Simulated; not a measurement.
# S8Yb4Cd2, r2SCAN: a self-consistent calculation at fixed positions

Program: an electronic-structure code (development build), plane waves with its own PAW datasets. The cell matches entry 1537162 of the Crystallography Open Database, at 1.046 times its volume per atom.

## Input

Lengths are in Å, energies in eV and positions fractional. Keys for the starting density, mixing and convergence are left out.

```yaml
crystal:
  lattice:
    - [0.0, 5.620321, 5.620321]
    - [5.620321, 0.0, 5.620321]
    - [5.620321, 5.620321, 0.0]
  atoms:
    - { symbol: S, position: [0.377, 0.377, 0.377] }
    - { symbol: S, position: [0.381, 0.873, 0.873] }
    - { symbol: S, position: [0.377, 0.377, 0.869] }
    - { symbol: S, position: [0.873, 0.381, 0.873] }
    - { symbol: S, position: [0.869, 0.377, 0.377] }
    - { symbol: S, position: [0.873, 0.873, 0.873] }
    - { symbol: S, position: [0.377, 0.869, 0.377] }
    - { symbol: S, position: [0.873, 0.873, 0.381] }
    - { symbol: Yb, position: [0.625, 0.625, 0.625] }
    - { symbol: Yb, position: [0.125, 0.625, 0.625] }
    - { symbol: Yb, position: [0.625, 0.625, 0.125] }
    - { symbol: Yb, position: [0.625, 0.125, 0.625] }
    - { symbol: Cd, position: [0.0, 0.0, 0.0] }
    - { symbol: Cd, position: [0.25, 0.25, 0.25] }
kpoints:
  mp_grid: { grid: [3, 3, 3], shift: [0.0, 0.0, 0.0] }
magnetization:
  spin_polarized: false
scf:
  occupations: { method: fermi_dirac }
  lower_state_search: standard
hamiltonian:
  pseudopotentials: { kind: paw }
  xc: r2scan
basis:
  ecutwfc: 500
```

## Result

- Free energy: -79028.7034 eV per cell, -5644.9074 eV per atom (its zero depends on the PAW datasets)
- Energy extrapolated to zero smearing: -79028.3375 eV per cell
- Valence electrons: 184
- k-points at the start of the run: 4
- Spin: not polarised

Electrons near each atom are the smooth valence density's integral over a sphere (radii in Å: S 1.32, Yb 1.40, Cd 1.40). The spheres may overlap, only waves up to 11 Å⁻¹ are summed, and the values aren't ionic charges.

| Atom | Electrons |
|---|---|
| S 1 | 5.37 |
| S 2 | 5.37 |
| S 3 | 5.37 |
| S 4 | 5.37 |
| S 5 | 5.37 |
| S 6 | 5.37 |
| S 7 | 5.37 |
| S 8 | 5.37 |
| Yb 9 | 21.90 |
| Yb 10 | 21.90 |
| Yb 11 | 21.90 |
| Yb 12 | 21.90 |
| Cd 13 | 18.79 |
| Cd 14 | 18.79 |

Long-wave Fourier components of the smooth valence density, as its integral over the cell times exp(-iG·r), in electrons:

| h k l | d, Å | Re | Im |
|---|---|---|---|
| 0 1 0 | 6.490 | -13.0 | 13.0 |
| 1 0 0 | 6.490 | -13.0 | 13.0 |
| 1 1 1 | 6.490 | -13.0 | -13.0 |
| 0 0 1 | 6.490 | -13.0 | 13.0 |
| 1 1 2 | 3.974 | 31.1 | 0.00 |
| 1 -1 0 | 3.974 | 31.1 | 0.00 |
| 0 1 -1 | 3.974 | 31.1 | 0.00 |
| 1 0 -1 | 3.974 | 31.1 | 0.00 |
| 1 2 1 | 3.974 | 31.1 | 0.00 |
| 2 1 1 | 3.974 | 31.1 | 0.00 |
| 0 2 1 | 3.389 | 39.0 | 39.0 |
| 1 2 2 | 3.389 | 39.0 | -39.0 |
| 1 -1 1 | 3.389 | 39.0 | -39.0 |
| 1 -1 -1 | 3.389 | 39.0 | 39.0 |

This state isn't known to be the ground state.
